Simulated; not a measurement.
# InCs2Cl6Na, PBE: a self-consistent calculation at fixed positions

Program: an electronic-structure code (development build), plane waves with its own PAW datasets. The cell is disordered. It was generated, and needn't be a real material.

## Input

Lengths are in Å, energies in eV and positions fractional. Keys for the starting density, mixing and convergence are left out.

```yaml
crystal:
  lattice:
    - [6.227112, 0.457576, -0.965421]
    - [1.68729, 7.045812, 0.312824]
    - [0.178804, 1.102143, 7.048998]
  atoms:
    - { symbol: In, position: [0.316688, 0.816143, 0.318792] }
    - { symbol: Cs, position: [0.562903, 0.311746, 0.34879] }
    - { symbol: Cs, position: [0.85772, 0.695447, 0.593133] }
    - { symbol: Cl, position: [0.92018, 0.014497, 0.178732] }
    - { symbol: Cl, position: [0.139185, 0.213268, 0.650595] }
    - { symbol: Cl, position: [0.091097, 0.625921, 0.058765] }
    - { symbol: Cl, position: [0.399359, 0.44175, 0.743652] }
    - { symbol: Cl, position: [0.878365, 0.087617, 0.829624] }
    - { symbol: Cl, position: [0.203902, 0.15876, 0.012654] }
    - { symbol: Na, position: [0.619212, 0.848213, 0.014995] }
kpoints:
  mp_grid: { grid: [3, 3, 3], shift: [0.0, 0.0, 0.5] }
magnetization:
  spin_polarized: false
scf:
  occupations: { method: methfessel_paxton, width: 0.0611 }
  lower_state_search: "off"
hamiltonian:
  pseudopotentials: { kind: paw }
  xc: pbe
basis:
  ecutwfc: 420
```

## Result

- Free energy: -24909.0044 eV per cell, -2490.9004 eV per atom (its zero depends on the PAW datasets)
- Energy extrapolated to zero smearing: -24909.0053 eV per cell
- Valence electrons: 82
- k-points at the start of the run: 14
- Spin: not polarised

Electrons near each atom are the smooth valence density's integral over a sphere (radii in Å: In 1.40, Cs 1.40, Cl 1.28, Na 1.40). The spheres may overlap, only waves up to 11 Å⁻¹ are summed, and the values aren't ionic charges.

| Atom | Electrons |
|---|---|
| In 1 | 11.38 |
| Cs 2 | 6.71 |
| Cs 3 | 6.70 |
| Cl 4 | 6.29 |
| Cl 5 | 6.12 |
| Cl 6 | 6.20 |
| Cl 7 | 6.14 |
| Cl 8 | 6.17 |
| Cl 9 | 6.23 |
| Na 10 | 8.19 |

Long-wave Fourier components of the smooth valence density, as its integral over the cell times exp(-iG·r), in electrons:

| h k l | d, Å | Re | Im |
|---|---|---|---|
| 0 0 1 | 6.874 | 7.26 | -4.62 |
| 0 1 0 | 6.723 | 10.2 | 4.27 |
| 1 0 0 | 5.936 | 2.91 | -7.18 |
| 0 1 1 | 5.529 | 20.9 | -6.16 |
| 1 1 0 | 5.404 | 3.57 | 2.18 |
| 1 0 -1 | 4.971 | 8.76 | -4.80 |
| 0 1 -1 | 4.309 | -2.38 | 8.66 |
| 1 1 1 | 4.308 | -9.78 | -6.82 |
| 1 1 -1 | 4.191 | -3.11 | 11.8 |
| 1 0 1 | 4.131 | -0.60 | 7.36 |
| 1 -1 0 | 3.870 | 7.73 | 6.97 |
| 1 -1 -1 | 3.827 | 8.01 | -3.73 |
| 1 2 0 | 3.443 | 3.22 | -16.6 |
| 0 0 2 | 3.437 | -1.44 | -2.44 |

This state isn't known to be the ground state.
